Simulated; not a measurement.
# Rh2AuTe4, revPBE +U: a self-consistent calculation at fixed positions

Program: an electronic-structure code (development build), plane waves with its own PAW datasets. The cell is a known structure type with other elements put in, at an estimated volume. It was generated, and needn't be a real material.

## Input

Lengths are in Å, energies in eV and positions fractional. Keys for the starting density, mixing and convergence are left out.

```yaml
crystal:
  lattice:
    - [0.0, 5.8270378, 0.0]
    - [5.8270378, 0.0, 0.0]
    - [2.9135189, 2.9135189, -5.8260959]
  atoms:
    - { symbol: Rh, position: [0.75, 0.25, 0.5] }
    - { symbol: Au, position: [0.0, 0.0, 0.0] }
    - { symbol: Te, position: [0.365, 0.405, 0.73] }
    - { symbol: Te, position: [0.595, 0.095, 0.27] }
    - { symbol: Te, position: [0.905, 0.865, 0.73] }
    - { symbol: Te, position: [0.135, 0.635, 0.27] }
    - { symbol: Rh, position: [0.5, 0.5, 0.0] }
kpoints:
  mp_grid: { grid: [4, 4, 3], shift: [0.5, 0.5, 0.5] }
magnetization:
  spin_polarized: false
scf:
  occupations: { method: fermi_dirac }
  lower_state_search: "off"
hamiltonian:
  pseudopotentials: { kind: paw }
  xc: revpbe
  hubbard:
    projectors: all-electron-ortho-atomic
    sites: [{ species: Rh, l: d, u_eff: 1.78 }]
basis:
  ecutwfc: 420
```

## Result

- Free energy: -53918.5549 eV per cell, -7702.6507 eV per atom (its zero depends on the PAW datasets)
- Energy extrapolated to zero smearing: -53918.4569 eV per cell
- Valence electrons: 117
- k-points at the start of the run: 24
- Spin: not polarised

Electrons near each atom are the smooth valence density's integral over a sphere (radii in Å: Rh 1.40, Au 1.40, Te 1.40). The spheres may overlap, only waves up to 11 Å⁻¹ are summed, and the values aren't ionic charges.

| Atom | Electrons |
|---|---|
| Rh 1 | 16.28 |
| Au 2 | 18.05 |
| Te 3 | 14.11 |
| Te 4 | 14.11 |
| Te 5 | 14.11 |
| Te 6 | 14.11 |
| Rh 7 | 16.28 |

Eigenvalues of the Hubbard occupation matrices (for one spin):

- Rh 1 4d: 0.75 0.80 0.81 0.93 0.94
- Rh 7 4d: 0.77 0.78 0.79 0.94 0.95

Long-wave Fourier components of the smooth valence density, as its integral over the cell times exp(-iG·r), in electrons:

| h k l | d, Å | Re | Im |
|---|---|---|---|
| 0 0 1 | 5.826 | 9.73 | 0.00 |
| 0 1 0 | 5.212 | 1.52 | -9.55 |
| 0 1 1 | 5.212 | 1.51 | 9.55 |
| 1 0 0 | 5.212 | 1.52 | 9.55 |
| 1 0 1 | 5.212 | 1.52 | -9.55 |
| 1 1 1 | 4.120 | 13.7 | 0.00 |
| 1 -1 0 | 4.120 | 13.7 | 0.00 |
| 1 1 0 | 3.364 | 36.3 | 39.9 |
| 1 -1 1 | 3.364 | 36.3 | 39.9 |
| 1 -1 -1 | 3.364 | 36.3 | -39.9 |
| 1 1 2 | 3.364 | 36.3 | -39.9 |
| 0 1 -1 | 3.232 | 1.07 | 14.1 |
| 1 0 -1 | 3.232 | 1.07 | -14.1 |
| 0 1 2 | 3.232 | 1.07 | -14.1 |

This state isn't known to be the ground state.
